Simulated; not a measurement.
# Na16F15O, PBEsol: a self-consistent calculation at fixed positions

Program: an electronic-structure code (development build), plane waves with its own PAW datasets. The cell is a crystal's, with a point defect. It was generated, and needn't be a real material.

## Input

Lengths are in Å, energies in eV and positions fractional. Keys for the starting density, mixing and convergence are left out.

```yaml
crystal:
  lattice:
    - [-4.63031712, 4.63031712, 4.63031712]
    - [4.63031712, -4.63031712, 4.63031712]
    - [4.63031712, 4.63031712, -4.63031712]
  atoms:
    - { symbol: Na, position: [0.0, 0.0, 0.0] }
    - { symbol: Na, position: [0.0, 0.25, 0.75] }
    - { symbol: Na, position: [0.0, 0.5, 0.5] }
    - { symbol: Na, position: [0.0, 0.75, 0.25] }
    - { symbol: Na, position: [0.25, 0.0, 0.75] }
    - { symbol: Na, position: [0.25, 0.25, 0.5] }
    - { symbol: Na, position: [0.25, 0.5, 0.25] }
    - { symbol: Na, position: [0.25, 0.75, 0.0] }
    - { symbol: Na, position: [0.5, 0.0, 0.5] }
    - { symbol: Na, position: [0.5, 0.25, 0.25] }
    - { symbol: Na, position: [0.5, 0.5, 0.0] }
    - { symbol: Na, position: [0.5, 0.75, 0.75] }
    - { symbol: Na, position: [0.75, 0.0, 0.25] }
    - { symbol: Na, position: [0.75, 0.25, 0.0] }
    - { symbol: Na, position: [0.75, 0.5, 0.75] }
    - { symbol: Na, position: [0.75, 0.75, 0.5] }
    - { symbol: F, position: [0.5, 0.5, 0.5] }
    - { symbol: F, position: [0.5, 0.75, 0.25] }
    - { symbol: F, position: [0.5, 0.0, 0.0] }
    - { symbol: F, position: [0.5, 0.25, 0.75] }
    - { symbol: F, position: [0.75, 0.5, 0.25] }
    - { symbol: F, position: [0.75, 0.75, 0.0] }
    - { symbol: F, position: [0.75, 0.0, 0.75] }
    - { symbol: F, position: [0.75, 0.25, 0.5] }
    - { symbol: F, position: [0.0, 0.5, 0.0] }
    - { symbol: F, position: [0.0, 0.75, 0.75] }
    - { symbol: F, position: [0.0, 0.0, 0.5] }
    - { symbol: F, position: [0.0, 0.25, 0.25] }
    - { symbol: F, position: [0.25, 0.5, 0.75] }
    - { symbol: F, position: [0.25, 0.75, 0.5] }
    - { symbol: F, position: [0.25, 0.0, 0.25] }
    - { symbol: O, position: [0.25, 0.25, 0.0], spin: 1.0 }
kpoints:
  mp_grid: { grid: [3, 3, 3], shift: [0.5, 0.5, 0.5] }
magnetization:
  spin_polarized: true
scf:
  occupations: { method: fermi_dirac }
hamiltonian:
  pseudopotentials: { kind: paw }
  xc: pbesol
basis:
  ecutwfc: 420
```

## Result

- Free energy: -36218.9095 eV per cell, -1131.8409 eV per atom (its zero depends on the PAW datasets)
- Energy extrapolated to zero smearing: -36218.8141 eV per cell
- Valence electrons: 255
- k-points at the start of the run: 4
- Spin: collinear

Electrons near each atom are the smooth valence density's integral over a sphere (radii in Å: Na 1.40, F 0.96, O 0.95). The spheres may overlap, only waves up to 11 Å⁻¹ are summed, and the values aren't ionic charges. The spin moments are the program's own, from other spheres that don't overlap.

| Atom | Electrons | Spin moment, μB |
|---|---|---|
| Na 1 | 8.48 | 0.00 |
| Na 2 | 8.48 | 0.00 |
| Na 3 | 8.46 | 0.00 |
| Na 4 | 8.46 | 0.00 |
| Na 5 | 8.48 | 0.00 |
| Na 6 | 8.46 | 0.00 |
| Na 7 | 8.48 | 0.00 |
| Na 8 | 8.46 | 0.00 |
| Na 9 | 8.46 | 0.00 |
| Na 10 | 8.48 | 0.00 |
| Na 11 | 8.48 | 0.00 |
| Na 12 | 8.46 | 0.00 |
| Na 13 | 8.46 | 0.00 |
| Na 14 | 8.46 | 0.00 |
| Na 15 | 8.46 | 0.00 |
| Na 16 | 8.46 | 0.00 |
| F 17 | 6.71 | 0.01 |
| F 18 | 6.71 | 0.01 |
| F 19 | 6.71 | 0.01 |
| F 20 | 6.71 | 0.01 |
| F 21 | 6.71 | 0.01 |
| F 22 | 6.71 | 0.00 |
| F 23 | 6.71 | 0.01 |
| F 24 | 6.71 | 0.00 |
| F 25 | 6.71 | 0.01 |
| F 26 | 6.71 | 0.01 |
| F 27 | 6.71 | 0.01 |
| F 28 | 6.71 | 0.01 |
| F 29 | 6.71 | 0.01 |
| F 30 | 6.71 | 0.00 |
| F 31 | 6.71 | 0.01 |
| O 32 | 5.42 | 0.83 |

Long-wave Fourier components of the smooth valence density, as its integral over the cell times exp(-iG·r), in electrons:

| h k l | d, Å | Re | Im |
|---|---|---|---|
| 0 0 1 | 6.548 | -1.02 | 0.00 |
| 0 1 0 | 6.548 | 0.00 | 1.02 |
| 0 1 -1 | 6.548 | 0.00 | 1.02 |
| 1 0 0 | 6.548 | 0.00 | 1.02 |
| 1 0 -1 | 6.548 | 0.00 | 1.02 |
| 1 -1 0 | 6.548 | -1.02 | 0.00 |
| 1 1 -1 | 4.630 | 1.06 | 0.00 |
| 1 -1 1 | 4.630 | -1.06 | 0.00 |
| 1 -1 -1 | 4.630 | -1.06 | 0.00 |
| 0 1 1 | 3.781 | 0.00 | 1.09 |
| 0 1 -2 | 3.781 | 0.00 | 1.09 |
| 0 2 -1 | 3.781 | 1.09 | 0.00 |
| 1 0 1 | 3.781 | 0.00 | 1.09 |
| 1 0 -2 | 3.781 | 0.00 | 1.09 |

This state isn't known to be the ground state.
